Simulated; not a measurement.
# Am2Sb2, PBE +U: a self-consistent calculation at fixed positions

Program: an electronic-structure code (development build), plane waves with its own PAW datasets. The cell matches entry 1008975 of the Crystallography Open Database, at 1.044 times its volume per atom.

## Input

Lengths are in Å, energies in eV and positions fractional. Keys for the starting density, mixing and convergence are left out.

```yaml
crystal:
  lattice:
    - [3.16516789, 6.33033579, 3.16516789]
    - [3.16516789, 0.0, 3.16516789]
    - [-3.16516789, 0.0, 3.16516789]
  atoms:
    - { symbol: Am, position: [0.0, 0.0, 0.0], spin: 6.0 }
    - { symbol: Am, position: [0.5, 0.0, 0.5], spin: -6.0 }
    - { symbol: Sb, position: [0.0, 0.5, 0.5] }
    - { symbol: Sb, position: [0.5, 0.5, 0.0] }
kpoints:
  mp_grid: { grid: [3, 5, 4], shift: [0.0, 0.0, 0.5] }
magnetization:
  spin_polarized: true
scf:
  occupations: { method: gaussian, width: 0.0278 }
hamiltonian:
  pseudopotentials: { kind: paw }
  xc: pbe
  hubbard:
    projectors: all-electron-ortho-atomic
    sites: [{ species: Am, l: f, u_eff: 3.34 }]
basis:
  ecutwfc: 420
```

## Result

- Free energy: -44200.7822 eV per cell, -11050.1955 eV per atom (its zero depends on the PAW datasets)
- Energy extrapolated to zero smearing: -44200.7819 eV per cell
- Valence electrons: 64
- k-points at the start of the run: 16
- Spin: collinear
- Total spin moment of the cell: about 0.0 μB

Electrons near each atom are the smooth valence density's integral over a sphere (radii in Å: Am 1.40, Sb 1.40). The spheres may overlap, only waves up to 11 Å⁻¹ are summed, and the values aren't ionic charges. The spin moments are the program's own, from other spheres that don't overlap.

| Atom | Electrons | Spin moment, μB |
|---|---|---|
| Am 1 | 14.46 | 6.49 |
| Am 2 | 14.46 | -6.49 |
| Sb 3 | 13.23 | -0.03 |
| Sb 4 | 13.23 | 0.03 |

Long-wave Fourier components of the smooth valence density, as the integral over the cell of the density times exp(-iG·r), in electrons:

| h k l | d, Å | Re | Im |
|---|---|---|---|
| 0 1 0 | 3.655 | 0.38 | 0.00 |
| 1 0 1 | 3.655 | 0.39 | 0.00 |
| 1 0 -1 | 3.655 | 0.39 | 0.00 |
| 2 1 0 | 3.655 | 0.38 | 0.00 |
| 2 0 0 | 3.165 | 37.0 | 0.00 |
| 1 1 1 | 3.165 | 37.0 | 0.00 |
| 1 1 -1 | 3.165 | 37.0 | 0.00 |
| 1 -1 1 | 2.238 | 25.0 | 0.00 |
| 1 -1 -1 | 2.238 | 25.0 | 0.00 |
| 3 1 1 | 2.238 | 25.0 | 0.00 |
| 3 1 -1 | 2.238 | 25.0 | 0.00 |
| 0 0 2 | 2.238 | 25.0 | 0.00 |
| 2 2 0 | 2.238 | 25.0 | 0.00 |
| 2 -1 0 | 1.909 | -2.28 | 0.00 |

This state isn't known to be the ground state. An open f shell has many self-consistent states, and a run often ends in a higher one.
